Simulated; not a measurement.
# Cd3Pd3Bi3, a composed functional: a self-consistent calculation at fixed positions

Program: an electronic-structure code (development build), plane waves with its own PAW datasets. The cell is a known structure type with other elements put in, then strained and with its atoms displaced. It was generated, and needn't be a real material.

## Input

Lengths are in Å, energies in eV and positions fractional. Keys for the starting density, mixing and convergence are left out.

```yaml
crystal:
  lattice:
    - [7.527176, -0.052066, -0.046089]
    - [-3.808679, 6.91081, 0.083073]
    - [-0.022739, 0.034199, 3.782321]
  atoms:
    - { symbol: Cd, position: [0.602655, 0.001099, 0.532478] }
    - { symbol: Cd, position: [0.414419, 0.41268, 0.510994] }
    - { symbol: Cd, position: [0.002888, 0.583551, 0.505788] }
    - { symbol: Pd, position: [0.995675, 0.009695, 0.510993] }
    - { symbol: Bi, position: [0.252174, 0.01352, 0.017769] }
    - { symbol: Bi, position: [0.765086, 0.761847, 0.978088] }
    - { symbol: Bi, position: [0.008068, 0.247586, 0.980602] }
    - { symbol: Pd, position: [0.329781, 0.664064, 0.987907] }
    - { symbol: Pd, position: [0.629838, 0.322314, 0.011535] }
kpoints:
  mp_grid: { grid: [3, 3, 5], shift: [0.0, 0.0, 0.0] }
magnetization:
  spin_polarized: false
scf:
  occupations: { method: tetrahedron }
  lower_state_search: "off"
hamiltonian:
  pseudopotentials: { kind: paw }
  xc:
    exchange: { pbe: { weight: 1.0, kappa: 0.808, mu: 0.1378 } }
    correlation: pbe
basis:
  ecutwfc: 420
```

## Result

- Free energy: -82045.7137 eV per cell, -9116.1904 eV per atom (its zero depends on the PAW datasets)
- Valence electrons: 159
- k-points at the start of the run: 23
- Spin: not polarised

Electrons near each atom are the smooth valence density's integral over a sphere (radii in Å: Cd 1.40, Pd 1.40, Bi 1.40). The spheres may overlap, only waves up to 11 Å⁻¹ are summed, and the values aren't ionic charges.

| Atom | Electrons |
|---|---|
| Cd 1 | 18.65 |
| Cd 2 | 18.69 |
| Cd 3 | 18.63 |
| Pd 4 | 17.70 |
| Bi 5 | 12.94 |
| Bi 6 | 12.92 |
| Bi 7 | 12.95 |
| Pd 8 | 17.11 |
| Pd 9 | 17.18 |

Long-wave Fourier components of the smooth valence density, as its integral over the cell times exp(-iG·r), in electrons:

| h k l | d, Å | Re | Im |
|---|---|---|---|
| 0 1 0 | 6.883 | 1.65 | -3.30 |
| 1 -1 0 | 6.641 | 4.51 | 1.81 |
| 1 0 0 | 6.567 | -0.88 | -1.41 |
| 1 -2 0 | 3.942 | 15.7 | 15.0 |
| 1 1 0 | 3.895 | 11.2 | 17.2 |
| 0 0 1 | 3.782 | -3.15 | 7.15 |
| 2 -1 0 | 3.763 | 9.67 | -3.66 |
| 0 2 0 | 3.442 | 18.2 | -3.09 |
| 0 1 1 | 3.339 | -6.00 | 1.37 |
| 2 -2 0 | 3.321 | 14.2 | -2.78 |
| 1 -1 -1 | 3.313 | 1.32 | -3.55 |
| 0 1 -1 | 3.290 | -2.93 | -1.67 |
| 2 0 0 | 3.284 | 21.4 | -1.96 |
| 1 0 -1 | 3.280 | -6.72 | -3.11 |

This state isn't known to be the ground state.
